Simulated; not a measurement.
# Pd2SnTm, revPBE: a self-consistent calculation at fixed positions

Program: an electronic-structure code (development build), plane waves with its own PAW datasets. The cell is strained, with displaced atoms. It was generated, and needn't be a real material.

## Input

Lengths are in Å, energies in eV and positions fractional. Keys for the starting density, mixing and convergence are left out.

```yaml
crystal:
  lattice:
    - [0.014469, 3.378369, 3.404924]
    - [3.342664, 0.040175, 3.379219]
    - [3.388028, 3.398028, -0.00519]
  atoms:
    - { symbol: Pd, position: [0.156012, 0.304339, 0.222962] }
    - { symbol: Pd, position: [0.830369, 0.694935, 0.805818] }
    - { symbol: Sn, position: [0.002404, 0.986353, 0.948695] }
    - { symbol: Tm, position: [0.496973, 0.536198, 0.441302] }
kpoints:
  mp_grid: { grid: [5, 5, 5], shift: [0.0, 0.5, 0.5] }
magnetization:
  spin_polarized: false
scf:
  occupations: { method: fermi_dirac }
  lower_state_search: "off"
hamiltonian:
  pseudopotentials: { kind: paw }
  xc: revpbe
basis:
  ecutwfc: 420
```

## Result

- Free energy: -32908.1791 eV per cell, -8227.0448 eV per atom (its zero depends on the PAW datasets)
- Energy extrapolated to zero smearing: -32907.9651 eV per cell
- Valence electrons: 73
- k-points at the start of the run: 63
- Spin: not polarised

Electrons near each atom are the smooth valence density's integral over a sphere (radii in Å: Pd 1.40, Sn 1.40, Tm 1.40). The spheres may overlap, only waves up to 11 Å⁻¹ are summed, and the values aren't ionic charges.

| Atom | Electrons |
|---|---|
| Pd 1 | 17.51 |
| Pd 2 | 17.63 |
| Sn 3 | 12.45 |
| Tm 4 | 21.14 |

Long-wave Fourier components of the smooth valence density, as its integral over the cell times exp(-iG·r), in electrons:

| h k l | d, Å | Re | Im |
|---|---|---|---|
| 0 0 1 | 3.922 | -0.26 | -4.02 |
| 1 1 1 | 3.914 | -21.0 | 1.49 |
| 1 0 0 | 3.892 | 6.33 | 0.12 |
| 0 1 0 | 3.852 | -16.9 | 4.85 |
| 1 1 0 | 3.394 | 0.48 | -3.98 |
| 1 0 1 | 3.368 | 6.60 | 9.91 |
| 0 1 1 | 3.358 | -0.38 | 8.18 |
| 1 1 2 | 2.399 | 30.6 | 9.18 |
| 1 0 -1 | 2.398 | 36.7 | -4.38 |
| 2 1 1 | 2.398 | 29.3 | 4.77 |
| 0 1 -1 | 2.383 | 32.8 | -7.69 |
| 1 2 1 | 2.376 | 37.6 | 1.20 |
| 1 -1 0 | 2.357 | 30.9 | 3.10 |
| 2 1 0 | 2.049 | -16.7 | 1.61 |

This state isn't known to be the ground state.
